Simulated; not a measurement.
# BiCuCs2Cl6, PBEsol: a self-consistent calculation at fixed positions

Program: an electronic-structure code (development build), plane waves with its own PAW datasets. The cell is a known structure type with other elements put in, at an estimated volume. It was generated, and needn't be a real material.

## Input

Lengths are in Å, energies in eV and positions fractional. Keys for the starting density, mixing and convergence are left out.

```yaml
crystal:
  lattice:
    - [0.0, 5.414683, 5.414683]
    - [5.414683, 0.0, 5.414683]
    - [5.414683, 5.414683, 0.0]
  atoms:
    - { symbol: Bi, position: [0.0, 0.0, 0.0] }
    - { symbol: Cu, position: [0.5, 0.5, 0.5] }
    - { symbol: Cs, position: [0.75, 0.75, 0.75] }
    - { symbol: Cs, position: [0.25, 0.25, 0.25] }
    - { symbol: Cl, position: [0.7522, 0.7522, 0.2478] }
    - { symbol: Cl, position: [0.2478, 0.2478, 0.7522] }
    - { symbol: Cl, position: [0.2478, 0.7522, 0.7522] }
    - { symbol: Cl, position: [0.7522, 0.2478, 0.2478] }
    - { symbol: Cl, position: [0.7522, 0.2478, 0.7522] }
    - { symbol: Cl, position: [0.2478, 0.7522, 0.2478] }
kpoints:
  mp_grid: { grid: [3, 3, 3], shift: [0.0, 0.0, 0.0] }
magnetization:
  spin_polarized: false
scf:
  occupations: { method: fermi_dirac }
  lower_state_search: "off"
hamiltonian:
  pseudopotentials: { kind: paw }
  xc: pbesol
basis:
  ecutwfc: 420
```

## Result

- Free energy: -36379.7676 eV per cell, -3637.9768 eV per atom (its zero depends on the PAW datasets)
- Energy extrapolated to zero smearing: -36379.7670 eV per cell
- Valence electrons: 94
- k-points at the start of the run: 4
- Spin: not polarised

Electrons near each atom are the smooth valence density's integral over a sphere (radii in Å: Bi 1.40, Cu 1.40, Cs 1.40, Cl 1.28). The spheres may overlap, only waves up to 11 Å⁻¹ are summed, and the values aren't ionic charges.

| Atom | Electrons |
|---|---|
| Bi 1 | 12.63 |
| Cu 2 | 17.94 |
| Cs 3 | 6.64 |
| Cs 4 | 6.64 |
| Cl 5 | 6.17 |
| Cl 6 | 6.17 |
| Cl 7 | 6.17 |
| Cl 8 | 6.17 |
| Cl 9 | 6.17 |
| Cl 10 | 6.17 |

Long-wave Fourier components of the smooth valence density, as its integral over the cell times exp(-iG·r), in electrons:

| h k l | d, Å | Re | Im |
|---|---|---|---|
| 0 0 1 | 6.252 | -4.72 | 0.00 |
| 0 1 0 | 6.252 | -4.72 | 0.00 |
| 1 0 0 | 6.252 | -4.72 | 0.00 |
| 1 1 1 | 6.252 | -4.72 | 0.00 |
| 0 1 1 | 5.415 | 28.2 | 0.00 |
| 1 0 1 | 5.415 | 28.2 | 0.00 |
| 1 1 0 | 5.415 | 28.2 | 0.00 |
| 0 1 -1 | 3.829 | 25.0 | 0.00 |
| 1 0 -1 | 3.829 | 25.0 | 0.00 |
| 1 1 2 | 3.829 | 25.0 | 0.00 |
| 1 2 1 | 3.829 | 25.0 | 0.00 |
| 1 -1 0 | 3.829 | 25.0 | 0.00 |
| 2 1 1 | 3.829 | 25.0 | 0.00 |
| 0 1 2 | 3.265 | -6.70 | 0.00 |

This state isn't known to be the ground state.
